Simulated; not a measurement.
# Ge2Cu4S8Cd2, r2SCAN: a self-consistent calculation at fixed positions

Program: an electronic-structure code (development build), plane waves with its own PAW datasets. The cell is a known structure type with other elements put in, at an estimated volume. It was generated, and needn't be a real material.

## Input

Lengths are in Å, energies in eV and positions fractional. Keys for the starting density, mixing and convergence are left out.

```yaml
crystal:
  lattice:
    - [7.599865, 0.0, 0.0]
    - [0.0, 6.479885, 0.0]
    - [0.0, 0.0, 6.249889]
  atoms:
    - { symbol: Ge, position: [0.0, 0.6667, 0.375] }
    - { symbol: Ge, position: [0.5, 0.3333, 0.875] }
    - { symbol: Cu, position: [0.25, 0.1667, 0.375] }
    - { symbol: Cu, position: [0.25, 0.8333, 0.875] }
    - { symbol: Cu, position: [0.75, 0.1667, 0.375] }
    - { symbol: Cu, position: [0.75, 0.8333, 0.875] }
    - { symbol: S, position: [0.0, 0.6667, 0.0] }
    - { symbol: S, position: [0.5, 0.3333, 0.5] }
    - { symbol: S, position: [0.25, 0.1667, 0.0] }
    - { symbol: S, position: [0.25, 0.8333, 0.5] }
    - { symbol: S, position: [0.75, 0.1667, 0.0] }
    - { symbol: S, position: [0.75, 0.8333, 0.5] }
    - { symbol: S, position: [0.0, 0.3333, 0.5] }
    - { symbol: S, position: [0.5, 0.6667, 0.0] }
    - { symbol: Cd, position: [0.0, 0.3333, 0.875] }
    - { symbol: Cd, position: [0.5, 0.6667, 0.375] }
kpoints:
  mp_grid: { grid: [3, 3, 3], shift: [0.0, 0.0, 0.0] }
magnetization:
  spin_polarized: false
scf:
  occupations: { method: gaussian, width: 0.0929 }
  lower_state_search: "off"
hamiltonian:
  pseudopotentials: { kind: paw }
  xc: r2scan
basis:
  ecutwfc: 500
```

## Result

- Free energy: -58919.8166 eV per cell, -3682.4885 eV per atom (its zero depends on the PAW datasets)
- Energy extrapolated to zero smearing: -58919.8166 eV per cell
- Valence electrons: 192
- k-points at the start of the run: 8
- Spin: not polarised

Electrons near each atom are the smooth valence density's integral over a sphere (radii in Å: Ge 1.40, Cu 1.40, S 1.32, Cd 1.40). The spheres may overlap, only waves up to 11 Å⁻¹ are summed, and the values aren't ionic charges.

| Atom | Electrons |
|---|---|
| Ge 1 | 13.09 |
| Ge 2 | 13.09 |
| Cu 3 | 18.74 |
| Cu 4 | 18.74 |
| Cu 5 | 18.74 |
| Cu 6 | 18.74 |
| S 7 | 5.52 |
| S 8 | 5.52 |
| S 9 | 5.51 |
| S 10 | 5.51 |
| S 11 | 5.51 |
| S 12 | 5.51 |
| S 13 | 5.52 |
| S 14 | 5.52 |
| Cd 15 | 19.26 |
| Cd 16 | 19.26 |

Long-wave Fourier components of the smooth valence density, as its integral over the cell times exp(-iG·r), in electrons:

| h k l | d, Å | Re | Im |
|---|---|---|---|
| 0 1 0 | 6.480 | 4.94 | 0.00 |
| 1 1 0 | 4.931 | 0.00 | -8.92 |
| 1 -1 0 | 4.931 | 0.00 | 8.92 |
| 1 0 1 | 4.827 | 7.23 | 7.23 |
| 1 0 -1 | 4.827 | 7.23 | -7.23 |
| 0 1 1 | 4.498 | -6.80 | 6.90 |
| 0 1 -1 | 4.498 | 6.80 | 6.90 |
| 1 1 1 | 3.871 | -3.34 | -3.26 |
| 1 1 -1 | 3.871 | -3.34 | 3.26 |
| 1 -1 1 | 3.871 | -3.34 | -3.26 |
| 1 -1 -1 | 3.871 | -3.34 | 3.26 |
| 2 0 0 | 3.800 | -11.9 | 0.00 |
| 2 1 0 | 3.278 | -66.6 | 0.00 |
| 2 -1 0 | 3.278 | -66.6 | 0.00 |

This state isn't known to be the ground state.
